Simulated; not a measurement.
# Dy4Ge4Al2, PBEsol: a self-consistent calculation at fixed positions

Program: an electronic-structure code (development build), plane waves with its own PAW datasets. The cell is a slab in vacuum. It was generated, and needn't be a real material.

## Input

Lengths are in Å, energies in eV and positions fractional. Keys for the starting density, mixing and convergence are left out.

```yaml
crystal:
  lattice:
    - [4.30835, 0.0, 0.0]
    - [0.028361, 7.093133, 0.0]
    - [0.0, 0.0, 18.04399]
  atoms:
    - { symbol: Dy, position: [0.526484, 0.187198, 0.293894] }
    - { symbol: Dy, position: [0.491965, 0.358768, 0.09596] }
    - { symbol: Dy, position: [0.46637, 0.81315, 0.143655] }
    - { symbol: Dy, position: [0.458692, 0.673889, 0.335834] }
    - { symbol: Ge, position: [0.014198, 0.655506, 0.068917] }
    - { symbol: Ge, position: [0.980205, 0.857132, 0.274425] }
    - { symbol: Ge, position: [0.987657, 0.357544, 0.360731] }
    - { symbol: Ge, position: [0.957831, 0.134054, 0.174748] }
    - { symbol: Al, position: [0.036776, 0.992488, 0.021685] }
    - { symbol: Al, position: [0.010957, 0.498251, 0.210801] }
kpoints:
  mp_grid: { grid: [4, 3, 1], shift: [0.5, 0.5, 0.0] }
magnetization:
  spin_polarized: false
scf:
  occupations: { method: fermi_dirac, width: 0.0182 }
  lower_state_search: "off"
hamiltonian:
  pseudopotentials: { kind: paw }
  xc: pbesol
basis:
  ecutwfc: 420
```

## Result

- Free energy: -60034.7619 eV per cell, -6003.4762 eV per atom (its zero depends on the PAW datasets)
- Energy extrapolated to zero smearing: -60034.6274 eV per cell
- Valence electrons: 142
- k-points at the start of the run: 6
- Spin: not polarised

Electrons near each atom are the smooth valence density's integral over a sphere (radii in Å: Dy 1.40, Ge 1.40, Al 1.40). The spheres may overlap, only waves up to 11 Å⁻¹ are summed, and the values aren't ionic charges.

| Atom | Electrons |
|---|---|
| Dy 1 | 17.97 |
| Dy 2 | 17.88 |
| Dy 3 | 18.00 |
| Dy 4 | 17.96 |
| Ge 5 | 13.05 |
| Ge 6 | 13.02 |
| Ge 7 | 12.89 |
| Ge 8 | 13.00 |
| Al 9 | 1.78 |
| Al 10 | 1.97 |

Long-wave Fourier components of the smooth valence density, as the integral over the cell of the density times exp(-iG·r), in electrons:

| h k l | d, Å | Re | Im |
|---|---|---|---|
| 0 0 1 | 18.044 | 24.4 | -108 |
| 0 0 2 | 9.022 | -36.7 | -15.1 |
| 0 1 0 | 7.093 | -4.56 | 3.12 |
| 0 1 1 | 6.601 | 1.20 | 2.62 |
| 0 1 -1 | 6.601 | -0.68 | 8.72 |
| 0 0 3 | 6.015 | 18.2 | -17.5 |
| 0 1 2 | 5.576 | -14.2 | -3.70 |
| 0 1 -2 | 5.576 | -24.0 | 8.68 |
| 0 1 3 | 4.587 | -13.6 | 28.2 |
| 0 1 -3 | 4.587 | -19.0 | -27.2 |
| 0 0 4 | 4.511 | -32.5 | -41.7 |
| 1 0 0 | 4.308 | -12.9 | -1.56 |
| 1 0 1 | 4.191 | -2.28 | 9.92 |
| 1 0 -1 | 4.191 | -2.78 | -13.9 |

This state isn't known to be the ground state. Spin polarisation was switched off, and a magnetic state may lie much lower.
